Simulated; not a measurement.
# Ag3Sc, a composed functional: a self-consistent calculation at fixed positions

Program: an electronic-structure code (development build), plane waves with its own PAW datasets. The cell is a crystal's, with a point defect. It was generated, and needn't be a real material.

## Input

Lengths are in Å, energies in eV and positions fractional. Keys for the starting density, mixing and convergence are left out.

```yaml
crystal:
  lattice:
    - [-0.01002, -0.052917, 4.007718]
    - [3.129272, -3.267148, 2.038515]
    - [3.173048, 3.300905, -2.054705]
  atoms:
    - { symbol: Ag, position: [0.451859, 0.813572, 0.536526] }
    - { symbol: Ag, position: [0.305031, 0.37938, 0.871794] }
    - { symbol: Ag, position: [0.59081, 0.215516, 0.35471] }
    - { symbol: Sc, position: [0.101303, 0.970446, 0.024995] }
kpoints:
  mp_grid: { grid: [3, 2, 2], shift: [0, 0, 0] }
magnetization:
  spin_polarized: false
scf:
  occupations: { method: fermi_dirac }
hamiltonian:
  pseudopotentials: { kind: paw }
  xc: { exchange: pbesol, correlation: pbesol, exx: { coeff: 0.299 } }
basis:
  ecutwfc: 420
```

## Result

The hybrid ran on the mesh above. Its free energy and density were then corrected to a 5×4×4 mesh, by adding the change that a PBEsol run showed between the two meshes.

- Free energy: -24764.1500 eV per cell, -6191.0375 eV per atom (its zero depends on the PAW datasets)
- Valence electrons: 68
- k-points at the start of the run: 8
- Spin: not polarised

Electrons near each atom are the smooth valence density's integral over a sphere (radii in Å: Ag 1.40, Sc 1.40). The spheres may overlap, only waves up to 11 Å⁻¹ are summed, and the values aren't ionic charges.

| Atom | Electrons |
|---|---|
| Ag 1 | 18.19 |
| Ag 2 | 18.29 |
| Ag 3 | 18.35 |
| Sc 4 | 9.54 |

Long-wave Fourier components of the smooth valence density, as its integral over the cell times exp(-iG·r), in electrons:

| h k l | d, Å | Re | Im |
|---|---|---|---|
| 0 0 1 | 4.553 | -5.93 | 1.11 |
| 0 1 0 | 4.506 | 6.08 | -10.1 |
| 1 1 -1 | 3.453 | -3.13 | 20.3 |
| 1 0 -1 | 3.389 | 6.48 | -15.4 |
| 1 1 0 | 3.374 | 3.93 | 8.81 |
| 1 0 0 | 3.373 | -23.7 | -13.5 |
| 0 1 -1 | 3.257 | -0.91 | -0.16 |
| 0 1 1 | 3.151 | -13.2 | -17.9 |
| 1 1 -2 | 2.381 | 26.6 | -12.4 |
| 1 2 -1 | 2.363 | -6.32 | 1.57 |
| 1 0 -2 | 2.339 | -4.56 | 2.05 |
| 1 0 1 | 2.324 | 27.2 | -8.31 |
| 1 2 0 | 2.317 | 32.6 | -11.3 |
| 1 -1 0 | 2.316 | -1.36 | 1.38 |

This state isn't known to be the ground state.
